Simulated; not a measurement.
# B8Mo2Th2, PBE: a self-consistent calculation at fixed positions

Program: an electronic-structure code (development build), plane waves with its own PAW datasets. The cell matches entry 1511487 of the Crystallography Open Database, at 1.015 times its volume per atom.

## Input

Lengths are in Å, energies in eV and positions fractional. Keys for the starting density, mixing and convergence are left out.

```yaml
crystal:
  lattice:
    - [3.758598, 4.852365, 0.0]
    - [3.758598, -4.852365, 0.0]
    - [0.0, 0.0, -3.789246]
  atoms:
    - { symbol: B, position: [0.379, 0.379, 0.5] }
    - { symbol: B, position: [0.621, 0.621, 0.5] }
    - { symbol: Mo, position: [0.1708, 0.1708, 0.0] }
    - { symbol: Mo, position: [0.8292, 0.8292, 0.0] }
    - { symbol: B, position: [0.093, 0.907, 0.5] }
    - { symbol: B, position: [0.907, 0.093, 0.5] }
    - { symbol: B, position: [0.389, 0.079, 0.5] }
    - { symbol: B, position: [0.611, 0.921, 0.5] }
    - { symbol: B, position: [0.079, 0.389, 0.5] }
    - { symbol: B, position: [0.921, 0.611, 0.5] }
    - { symbol: Th, position: [0.3021, 0.6979, 0.0] }
    - { symbol: Th, position: [0.6979, 0.3021, 0.0] }
kpoints:
  mp_grid: { grid: [3, 3, 5], shift: [0.5, 0.5, 0.0] }
magnetization:
  spin_polarized: false
scf:
  occupations: { method: fermi_dirac }
  lower_state_search: "off"
hamiltonian:
  pseudopotentials: { kind: paw }
  xc: pbe
basis:
  ecutwfc: 420
```

## Result

- Free energy: -37633.3857 eV per cell, -3136.1155 eV per atom (its zero depends on the PAW datasets)
- Energy extrapolated to zero smearing: -37633.3071 eV per cell
- Valence electrons: 76
- k-points at the start of the run: 12
- Spin: not polarised

Electrons near each atom are the smooth valence density's integral over a sphere (radii in Å: B 1.15, Mo 1.40, Th 1.40). The spheres may overlap, only waves up to 11 Å⁻¹ are summed, and the values aren't ionic charges.

| Atom | Electrons |
|---|---|
| B 1 | 3.12 |
| B 2 | 3.12 |
| Mo 3 | 12.93 |
| Mo 4 | 12.93 |
| B 5 | 3.20 |
| B 6 | 3.20 |
| B 7 | 3.08 |
| B 8 | 3.08 |
| B 9 | 3.08 |
| B 10 | 3.08 |
| Th 11 | 8.72 |
| Th 12 | 8.72 |

Long-wave Fourier components of the smooth valence density, as its integral over the cell times exp(-iG·r), in electrons:

| h k l | d, Å | Re | Im |
|---|---|---|---|
| 0 1 0 | 5.943 | 6.75 | 0.00 |
| 1 0 0 | 5.943 | 6.75 | 0.00 |
| 1 -1 0 | 4.852 | 12.8 | 0.00 |
| 0 0 1 | 3.789 | 15.6 | 0.00 |
| 1 1 0 | 3.759 | -2.29 | 0.00 |
| 0 1 1 | 3.195 | 4.41 | 0.00 |
| 0 1 -1 | 3.195 | 4.41 | 0.00 |
| 1 0 1 | 3.195 | 4.41 | 0.00 |
| 1 0 -1 | 3.195 | 4.41 | 0.00 |
| 1 -1 1 | 2.986 | 7.50 | 0.00 |
| 1 -1 -1 | 2.986 | 7.50 | 0.00 |
| 1 -2 0 | 2.971 | 10.4 | 0.00 |
| 2 -1 0 | 2.971 | 10.4 | 0.00 |
| 0 2 0 | 2.971 | -10.9 | 0.00 |

This state isn't known to be the ground state.
